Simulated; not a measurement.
# S4HgIn2, a composed functional: a self-consistent calculation at fixed positions

Program: an electronic-structure code (development build), plane waves with its own PAW datasets. The cell is a known structure type with other elements put in, at an estimated volume. It was generated, and needn't be a real material.

## Input

Lengths are in Å, energies in eV and positions fractional. Keys for the starting density, mixing and convergence are left out.

```yaml
crystal:
  lattice:
    - [0.0, 5.559236, 0.0]
    - [5.559236, 0.0, 0.0]
    - [2.779618, 2.779618, -5.690405]
  atoms:
    - { symbol: S, position: [0.367, 0.407, 0.726] }
    - { symbol: S, position: [0.593, 0.093, 0.274] }
    - { symbol: S, position: [0.907, 0.867, 0.726] }
    - { symbol: S, position: [0.133, 0.633, 0.274] }
    - { symbol: Hg, position: [0.0, 0.0, 0.0] }
    - { symbol: In, position: [0.75, 0.25, 0.5] }
    - { symbol: In, position: [0.5, 0.5, 0.0] }
kpoints:
  mp_grid: { grid: [2, 2, 2], shift: [0, 0, 0] }
magnetization:
  spin_polarized: false
scf:
  occupations: { method: fermi_dirac }
hamiltonian:
  pseudopotentials: { kind: paw }
  xc: { exchange: pbesol, correlation: pbesol, exx: { coeff: 0.29 } }
basis:
  ecutwfc: 420
```

## Result

The hybrid ran on the mesh above. Its free energy and density were then corrected to a 4×4×3 mesh, by adding the change that a PBEsol run showed between the two meshes.

- Free energy: -28390.5496 eV per cell, -4055.7928 eV per atom (its zero depends on the PAW datasets)
- Valence electrons: 70
- k-points at the start of the run: 4
- Spin: not polarised

Electrons near each atom are the smooth valence density's integral over a sphere (radii in Å: S 1.32, Hg 1.40, In 1.40). The spheres may overlap, only waves up to 11 Å⁻¹ are summed, and the values aren't ionic charges.

| Atom | Electrons |
|---|---|
| S 1 | 5.32 |
| S 2 | 5.32 |
| S 3 | 5.32 |
| S 4 | 5.32 |
| Hg 5 | 18.66 |
| In 6 | 11.50 |
| In 7 | 11.45 |

Long-wave Fourier components of the smooth valence density, as the integral over the cell of the density times exp(-iG·r), in electrons:

| h k l | d, Å | Re | Im |
|---|---|---|---|
| 0 0 1 | 5.690 | 14.3 | 0.00 |
| 0 1 0 | 4.995 | 6.32 | -8.47 |
| 0 1 1 | 4.995 | 6.32 | 8.47 |
| 1 0 0 | 4.995 | 6.32 | 8.47 |
| 1 0 1 | 4.995 | 6.32 | -8.47 |
| 1 1 1 | 3.931 | 14.6 | 0.00 |
| 1 -1 0 | 3.931 | 14.6 | 0.00 |
| 1 1 0 | 3.234 | 29.3 | 11.6 |
| 1 1 2 | 3.234 | 29.3 | -11.6 |
| 1 -1 1 | 3.234 | 29.3 | 11.6 |
| 1 -1 -1 | 3.234 | 29.3 | -11.6 |
| 0 1 2 | 3.134 | 5.19 | -8.40 |
| 0 1 -1 | 3.134 | 5.19 | 8.40 |
| 1 0 2 | 3.134 | 5.19 | 8.40 |

This state isn't known to be the ground state.
